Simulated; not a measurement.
# Sr4Fe2F2O6, r2SCAN: a self-consistent calculation at fixed positions

Program: an electronic-structure code (development build), plane waves with its own PAW datasets. The cell is a slab in vacuum. It was generated, and needn't be a real material.

## Input

Lengths are in Å, energies in eV and positions fractional. Keys for the starting density, mixing and convergence are left out.

```yaml
crystal:
  lattice:
    - [3.809171, 0.0, 0.0]
    - [-0.014434, 3.807279, 0.0]
    - [0.0, 0.0, 28.46191122]
  atoms:
    - { symbol: Sr, position: [0.264573, 0.238643, 0.48016479] }
    - { symbol: Sr, position: [0.738903, 0.726422, 0.36632687] }
    - { symbol: Sr, position: [0.219225, 0.227405, 0.60461167] }
    - { symbol: Sr, position: [0.70263, 0.746385, 0.70135526] }
    - { symbol: Fe, position: [0.717565, 0.76215, 0.54508003] }
    - { symbol: Fe, position: [0.237191, 0.230632, 0.29864474] }
    - { symbol: F, position: [0.723826, 0.724791, 0.45246516] }
    - { symbol: F, position: [0.257939, 0.268494, 0.3894663] }
    - { symbol: O, position: [0.228865, 0.731728, 0.53712587] }
    - { symbol: O, position: [0.740734, 0.256569, 0.53286236] }
    - { symbol: O, position: [0.743668, 0.264413, 0.31356336] }
    - { symbol: O, position: [0.255256, 0.763583, 0.30937018] }
    - { symbol: O, position: [0.743426, 0.74604, 0.61698098] }
    - { symbol: O, position: [0.215082, 0.230168, 0.68684394] }
kpoints:
  mp_grid: { grid: [5, 5, 1], shift: [0.0, 0.0, 0.0] }
magnetization:
  spin_polarized: false
scf:
  occupations: { method: fermi_dirac, width: 0.1072 }
  lower_state_search: "off"
hamiltonian:
  pseudopotentials: { kind: paw }
  xc: r2scan
efield:
  axis: 3
  dipole_correction: true
  amplitude: 0.114
basis:
  ecutwfc: 500
```

## Result

- Free energy: -28234.4907 eV per cell, -2016.7493 eV per atom (its zero depends on the PAW datasets)
- Energy extrapolated to zero smearing: -28234.2659 eV per cell
- Valence electrons: 122
- k-points at the start of the run: 13
- Spin: not polarised

Electrons near each atom are the smooth valence density's integral over a sphere (radii in Å: Sr 1.40, Fe 1.40, F 0.96, O 0.95). The spheres may overlap, only waves up to 11 Å⁻¹ are summed, and the values aren't ionic charges.

| Atom | Electrons |
|---|---|
| Sr 1 | 8.13 |
| Sr 2 | 8.14 |
| Sr 3 | 8.13 |
| Sr 4 | 8.03 |
| Fe 5 | 16.36 |
| Fe 6 | 16.01 |
| F 7 | 6.72 |
| F 8 | 6.72 |
| O 9 | 5.75 |
| O 10 | 5.75 |
| O 11 | 5.67 |
| O 12 | 5.67 |
| O 13 | 5.62 |
| O 14 | 5.59 |

Long-wave Fourier components of the smooth valence density, as its integral over the cell times exp(-iG·r), in electrons:

| h k l | d, Å | Re | Im |
|---|---|---|---|
| 0 0 1 | 28.462 | -82.3 | -9.34 |
| 0 0 2 | 14.231 | 8.85 | 1.35 |
| 0 0 3 | 9.487 | 21.4 | 18.3 |
| 0 0 4 | 7.115 | 3.99 | -28.4 |
| 0 0 5 | 5.692 | -29.3 | 19.2 |
| 0 0 6 | 4.744 | 13.9 | -4.49 |
| 0 0 7 | 4.066 | 18.3 | 1.76 |
| 1 0 0 | 3.809 | -3.44 | -0.42 |
| 0 1 0 | 3.807 | 0.79 | -0.18 |
| 1 0 1 | 3.776 | -10.9 | -6.75 |
| 1 0 -1 | 3.776 | 17.4 | -5.99 |
| 0 1 1 | 3.774 | -14.2 | -5.27 |
| 0 1 -1 | 3.774 | 14.8 | -7.07 |
| 1 0 2 | 3.680 | 7.75 | 16.0 |

This state isn't known to be the ground state.
